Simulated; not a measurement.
# TlSc3BYOs2Si2, a composed functional: a self-consistent calculation at fixed positions

Program: an electronic-structure code (development build), plane waves with its own PAW datasets. The cell is a stack of two films. It was generated, and needn't be a real material.

## Input

Lengths are in Å, energies in eV and positions fractional. Keys for the starting density, mixing and convergence are left out.

```yaml
crystal:
  lattice:
    - [4.356138, 0.113069, 0.024846]
    - [-0.113069, -4.390869, 0.057494]
    - [0.05857, -0.135534, 10.3248]
  atoms:
    - { symbol: Tl, position: [0.012587, 0.923579, 0.372748] }
    - { symbol: Sc, position: [0.034303, 0.413155, 0.117476] }
    - { symbol: Sc, position: [0.502667, 0.36734, 0.365577] }
    - { symbol: Sc, position: [0.519588, 0.912889, 0.127591] }
    - { symbol: B, position: [0.492237, 0.412578, 0.102868] }
    - { symbol: "Y", position: [0.576256, 0.228823, 0.820487] }
    - { symbol: Os, position: [0.569241, 0.733743, 0.595471], spin: 2.0 }
    - { symbol: Os, position: [0.106775, 0.197351, 0.588805], spin: 2.0 }
    - { symbol: Si, position: [0.055992, 0.704865, 0.889057] }
    - { symbol: Si, position: [0.053617, 0.706635, 0.684667] }
kpoints:
  mp_grid: { grid: [4, 4, 2], shift: [0.5, 0.5, 0.0] }
magnetization:
  spin_polarized: true
scf:
  occupations: { method: fermi_dirac }
hamiltonian:
  pseudopotentials: { kind: paw }
  xc:
    exchange: { pbe: { weight: 1.0, kappa: 1.225, mu: 0.1249 } }
    correlation: { pbe: 1.0 }
basis:
  ecutwfc: 420
```

## Result

- Free energy: -45278.7350 eV per cell, -4527.8735 eV per atom (its zero depends on the PAW datasets)
- Energy extrapolated to zero smearing: -45278.6005 eV per cell
- Valence electrons: 100
- k-points at the start of the run: 16
- Spin: collinear, with every site's spin moment under 0.01 μB

Electrons near each atom are the smooth valence density's integral over a sphere (radii in Å: Tl 1.40, Sc 1.40, B 1.15, Y 1.40, Os 1.40, Si 1.40). The spheres may overlap, only waves up to 11 Å⁻¹ are summed, and the values aren't ionic charges.

| Atom | Electrons |
|---|---|
| Tl 1 | 11.49 |
| Sc 2 | 9.91 |
| Sc 3 | 9.47 |
| Sc 4 | 9.75 |
| B 5 | 2.94 |
| Y 6 | 8.77 |
| Os 7 | 14.77 |
| Os 8 | 14.82 |
| Si 9 | 3.41 |
| Si 10 | 4.31 |

Long-wave Fourier components of the smooth valence density, as its integral over the cell times exp(-iG·r), in electrons:

| h k l | d, Å | Re | Im |
|---|---|---|---|
| 0 0 1 | 10.322 | -18.0 | -1.18 |
| 0 0 2 | 5.161 | 3.93 | -18.0 |
| 0 1 0 | 4.385 | 3.31 | -5.34 |
| 1 0 0 | 4.351 | -4.97 | -2.05 |
| 0 1 1 | 4.075 | -5.29 | -2.23 |
| 1 0 1 | 4.028 | -5.16 | 0.27 |
| 0 1 -1 | 3.998 | -6.56 | -2.86 |
| 1 0 -1 | 3.992 | -1.61 | 5.47 |
| 0 0 3 | 3.441 | -0.26 | -1.78 |
| 0 1 2 | 3.387 | 5.40 | 4.42 |
| 1 0 2 | 3.347 | -0.09 | -2.33 |
| 1 0 -2 | 3.307 | 7.50 | -3.42 |
| 0 1 -2 | 3.299 | -5.53 | -0.04 |
| 1 -1 0 | 3.172 | 10.4 | 5.77 |

This state isn't known to be the ground state.
